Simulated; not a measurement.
# Au4P6, HSE06: a self-consistent calculation at fixed positions

Program: an electronic-structure code (development build), plane waves with its own PAW datasets. The cell is a crystal's, with a point defect. It was generated, and needn't be a real material.

## Input

Lengths are in Å, energies in eV and positions fractional. Keys for the starting density, mixing and convergence are left out.

```yaml
crystal:
  lattice:
    - [5.976394, 0.002804, -0.012577]
    - [2.984745, -7.342654, -0.01487]
    - [1.512603, -0.004567, -4.519958]
  atoms:
    - { symbol: Au, position: [0.121478, 0.766756, 0.98889] }
    - { symbol: Au, position: [0.895303, 0.215816, 0.004609] }
    - { symbol: Au, position: [0.497138, 0.503631, 0.50237] }
    - { symbol: P, position: [0.008904, 0.505474, 0.493742] }
    - { symbol: P, position: [0.674953, 0.010358, 0.531591] }
    - { symbol: P, position: [0.316831, 0.998833, 0.492616] }
    - { symbol: P, position: [0.553571, 0.248095, 0.815776] }
    - { symbol: P, position: [0.230748, 0.235895, 0.165131] }
    - { symbol: Au, position: [0.446688, 0.754608, 0.1767] }
    - { symbol: P, position: [0.792319, 0.767226, 0.817449] }
kpoints:
  mp_grid: { grid: [2, 2, 3], shift: [0, 0, 0] }
magnetization:
  spin_polarized: false
scf:
  occupations: { method: fermi_dirac }
hamiltonian:
  pseudopotentials: { kind: paw }
  xc: hse06
basis:
  ecutwfc: 420
```

## Result

The hybrid ran on the mesh above. Its free energy and density were then corrected to a 4×3×4 mesh, by adding the change that a PBE run showed between the two meshes.

- Free energy: -57141.5440 eV per cell, -5714.1544 eV per atom (its zero depends on the PAW datasets)
- Valence electrons: 106
- k-points at the start of the run: 8
- Spin: not polarised

Electrons near each atom are the smooth valence density's integral over a sphere (radii in Å: Au 1.40, P 1.39). The spheres may overlap, only waves up to 11 Å⁻¹ are summed, and the values aren't ionic charges.

| Atom | Electrons |
|---|---|
| Au 1 | 18.02 |
| Au 2 | 17.86 |
| Au 3 | 18.01 |
| P 4 | 4.13 |
| P 5 | 4.71 |
| P 6 | 4.64 |
| P 7 | 4.99 |
| P 8 | 4.76 |
| Au 9 | 18.42 |
| P 10 | 4.88 |

Long-wave Fourier components of the smooth valence density, as the integral over the cell of the density times exp(-iG·r), in electrons:

| h k l | d, Å | Re | Im |
|---|---|---|---|
| 0 1 0 | 7.344 | -6.38 | 13.8 |
| 1 0 0 | 5.287 | -8.29 | -6.02 |
| 1 1 0 | 5.281 | 33.5 | -11.1 |
| 0 0 1 | 4.517 | 16.7 | -9.30 |
| 1 1 1 | 4.088 | -5.21 | -7.51 |
| 1 0 1 | 4.086 | 19.7 | 7.41 |
| 0 1 1 | 3.851 | 25.3 | 4.86 |
| 0 1 -1 | 3.843 | 7.40 | 4.86 |
| 1 -1 0 | 3.707 | -6.08 | 12.1 |
| 1 2 0 | 3.701 | -13.5 | 2.50 |
| 0 2 0 | 3.672 | -25.5 | -3.07 |
| 1 2 1 | 3.213 | 9.75 | -9.29 |
| 1 -1 1 | 3.210 | -9.06 | 8.47 |
| 1 0 -1 | 3.019 | 30.6 | -10.8 |

This state isn't known to be the ground state.
